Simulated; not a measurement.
# CSi, a composed functional: a self-consistent calculation at fixed positions

Program: an electronic-structure code (development build), plane waves with its own PAW datasets. The system is an isolated atom, molecule or cluster in a periodic box.

## Input

Lengths are in Å, energies in eV and positions fractional. Keys for the starting density, mixing and convergence are left out.

```yaml
crystal:
  lattice:
    - [10.966789, 0.0, 0.0]
    - [0.0, 10.966789, 0.0]
    - [0.0, 0.0, 10.966789]
  atoms:
    - { symbol: C, position: [0.5, 0.5, 0.409579566], spin: 0.5 }
    - { symbol: Si, position: [0.5, 0.5, 0.590420434], spin: 0.5 }
kpoints:
  mp_grid: { grid: [1, 1, 1], shift: [0.0, 0.0, 0.0] }
magnetization:
  spin_polarized: true
scf:
  occupations: { method: fermi_dirac }
hamiltonian:
  pseudopotentials: { kind: paw }
  xc:
    exchange: { pbe: { weight: 1.0, kappa: 0.977, mu: 0.2566 } }
    correlation: { pbe: { weight: 1.0, beta: 0.0511 } }
basis:
  ecutwfc: 420
total_charge: 1
```

## Result

- Free energy: -884.3265 eV per cell, -442.1633 eV per atom (its zero depends on the PAW datasets)
- Energy extrapolated to zero smearing: -884.3264 eV per cell
- Valence electrons: 7
- k-points at the start of the run: 1
- Spin: collinear
- Total spin moment of the cell: about 3.0 μB

Electrons near each atom are the smooth valence density's integral over a sphere (radii in Å: C 1.06, Si 1.40). The spheres may overlap, only waves up to 11 Å⁻¹ are summed, and the values aren't ionic charges. The spin moments are the program's own, from other spheres that don't overlap.

| Atom | Electrons | Spin moment, μB |
|---|---|---|
| C 1 | 3.07 | 1.27 |
| Si 2 | 2.61 | 0.20 |

Long-wave Fourier components of the smooth valence density, as its integral over the cell times exp(-iG·r), in electrons:

| h k l | d, Å | Re | Im |
|---|---|---|---|
| 0 0 1 | 10.967 | -5.56 | -0.44 |
| 0 1 0 | 10.967 | -6.58 | 0.00 |
| 1 0 0 | 10.967 | -6.58 | 0.00 |
| 0 1 1 | 7.755 | 5.23 | 0.47 |
| 0 1 -1 | 7.755 | 5.23 | -0.47 |
| 1 0 1 | 7.755 | 5.23 | 0.47 |
| 1 0 -1 | 7.755 | 5.23 | -0.47 |
| 1 1 0 | 7.755 | 6.19 | 0.00 |
| 1 -1 0 | 7.755 | 6.19 | 0.00 |
| 1 1 1 | 6.332 | -4.92 | -0.49 |
| 1 1 -1 | 6.332 | -4.92 | 0.49 |
| 1 -1 1 | 6.332 | -4.92 | -0.49 |
| 1 -1 -1 | 6.332 | -4.92 | 0.49 |
| 0 0 2 | 5.483 | 2.40 | 0.97 |

This state isn't known to be the ground state.
